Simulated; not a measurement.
# N3Ca3B, PBE: a self-consistent calculation at fixed positions

Program: an electronic-structure code (development build), plane waves with its own PAW datasets. The cell matches entry 1511018 of the Crystallography Open Database, at 1.000 times its volume per atom.

## Input

Lengths are in Å, energies in eV and positions fractional. Keys for the starting density, mixing and convergence are left out.

```yaml
crystal:
  lattice:
    - [3.549692, 0.0, 0.0]
    - [0.0, 3.549692, 0.0]
    - [0.0, 0.0, 8.214275]
  atoms:
    - { symbol: "N", position: [0.0, 0.0, 0.3354] }
    - { symbol: "N", position: [0.0, 0.0, 0.6646] }
    - { symbol: Ca, position: [0.5, 0.5, 0.2778] }
    - { symbol: Ca, position: [0.5, 0.5, 0.7222] }
    - { symbol: "N", position: [0.5, 0.5, 0.0] }
    - { symbol: Ca, position: [0.0, 0.0, 0.0] }
    - { symbol: B, position: [0.0, 0.0, 0.5] }
kpoints:
  mp_grid: { grid: [5, 5, 3], shift: [0.0, 0.0, 0.5] }
magnetization:
  spin_polarized: false
scf:
  occupations: { method: gaussian, width: 0.1236 }
  lower_state_search: "off"
hamiltonian:
  pseudopotentials: { kind: paw }
  xc: pbe
basis:
  ecutwfc: 420
```

## Result

- Free energy: -6766.0026 eV per cell, -966.5718 eV per atom (its zero depends on the PAW datasets)
- Energy extrapolated to zero smearing: -6766.0026 eV per cell
- Valence electrons: 48
- k-points at the start of the run: 12
- Spin: not polarised

Electrons near each atom are the smooth valence density's integral over a sphere (radii in Å: N 1.02, Ca 1.40, B 1.15). The spheres may overlap, only waves up to 11 Å⁻¹ are summed, and the values aren't ionic charges.

| Atom | Electrons |
|---|---|
| N 1 | 5.08 |
| N 2 | 5.08 |
| Ca 3 | 8.63 |
| Ca 4 | 8.63 |
| N 5 | 4.77 |
| Ca 6 | 8.59 |
| B 7 | 4.36 |

Long-wave Fourier components of the smooth valence density, as its integral over the cell times exp(-iG·r), in electrons:

| h k l | d, Å | Re | Im |
|---|---|---|---|
| 0 0 1 | 8.214 | 3.32 | 0.00 |
| 0 0 2 | 4.107 | -3.99 | 0.00 |
| 0 1 0 | 3.550 | -0.93 | 0.00 |
| 1 0 0 | 3.550 | -0.93 | 0.00 |
| 0 1 1 | 3.259 | -1.04 | 0.00 |
| 0 1 -1 | 3.259 | -1.04 | 0.00 |
| 1 0 1 | 3.259 | -1.04 | 0.00 |
| 1 0 -1 | 3.259 | -1.04 | 0.00 |
| 0 0 3 | 2.738 | 19.5 | 0.00 |
| 0 1 2 | 2.686 | 9.67 | 0.00 |
| 0 1 -2 | 2.686 | 9.67 | 0.00 |
| 1 0 2 | 2.686 | 9.67 | 0.00 |
| 1 0 -2 | 2.686 | 9.67 | 0.00 |
| 1 1 0 | 2.510 | 24.1 | 0.00 |

This state isn't known to be the ground state.
